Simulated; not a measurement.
# HSiGaCa, r2SCAN: a self-consistent calculation at fixed positions

Program: an electronic-structure code (development build), plane waves with its own PAW datasets. The cell is strained, with displaced atoms. It was generated, and needn't be a real material.

## Input

Lengths are in Å, energies in eV and positions fractional. Keys for the starting density, mixing and convergence are left out.

```yaml
crystal:
  lattice:
    - [4.049187, -0.062657, 0.066219]
    - [-2.078857, 3.563803, -0.038397]
    - [0.077091, -0.007108, 4.881689]
  atoms:
    - { symbol: H, position: [0.669084, 0.345774, 0.941138] }
    - { symbol: Si, position: [0.353147, 0.678751, 0.432672] }
    - { symbol: Ga, position: [0.683694, 0.308537, 0.569863] }
    - { symbol: Ca, position: [0.005214, 0.014613, 0.995303] }
kpoints:
  mp_grid: { grid: [5, 5, 4], shift: [0.0, 0.5, 0.5] }
magnetization:
  spin_polarized: false
scf:
  occupations: { method: fermi_dirac }
  lower_state_search: "off"
hamiltonian:
  pseudopotentials: { kind: paw }
  xc: r2scan
basis:
  ecutwfc: 500
```

## Result

- Free energy: -6268.6200 eV per cell, -1567.1550 eV per atom (its zero depends on the PAW datasets)
- Energy extrapolated to zero smearing: -6268.6195 eV per cell
- Valence electrons: 28
- k-points at the start of the run: 50
- Spin: not polarised

Electrons near each atom are the smooth valence density's integral over a sphere (radii in Å: H 0.66, Si 1.40, Ga 1.40, Ca 1.40). The spheres may overlap, only waves up to 11 Å⁻¹ are summed, and the values aren't ionic charges.

| Atom | Electrons |
|---|---|
| H 1 | 0.67 |
| Si 2 | 3.40 |
| Ga 3 | 12.31 |
| Ca 4 | 8.41 |

Long-wave Fourier components of the smooth valence density, as its integral over the cell times exp(-iG·r), in electrons:

| h k l | d, Å | Re | Im |
|---|---|---|---|
| 0 0 1 | 4.880 | -3.95 | 4.19 |
| 1 -1 0 | 3.558 | -1.83 | -5.82 |
| 0 1 0 | 3.531 | 1.52 | -8.93 |
| 1 0 0 | 3.465 | 0.86 | 8.15 |
| 1 -1 1 | 2.916 | 14.6 | 2.20 |
| 0 1 -1 | 2.864 | 4.10 | 6.84 |
| 1 0 1 | 2.861 | 4.81 | -7.49 |
| 0 1 1 | 2.858 | 12.3 | 4.53 |
| 1 -1 -1 | 2.836 | 7.82 | 7.07 |
| 1 0 -1 | 2.791 | 12.4 | -4.99 |
| 0 0 2 | 2.440 | 10.5 | -5.22 |
| 1 -2 0 | 2.063 | 10.7 | -2.24 |
| 1 -1 2 | 2.040 | -3.17 | 0.59 |
| 2 -1 0 | 2.023 | 10.6 | -2.40 |

This state isn't known to be the ground state.
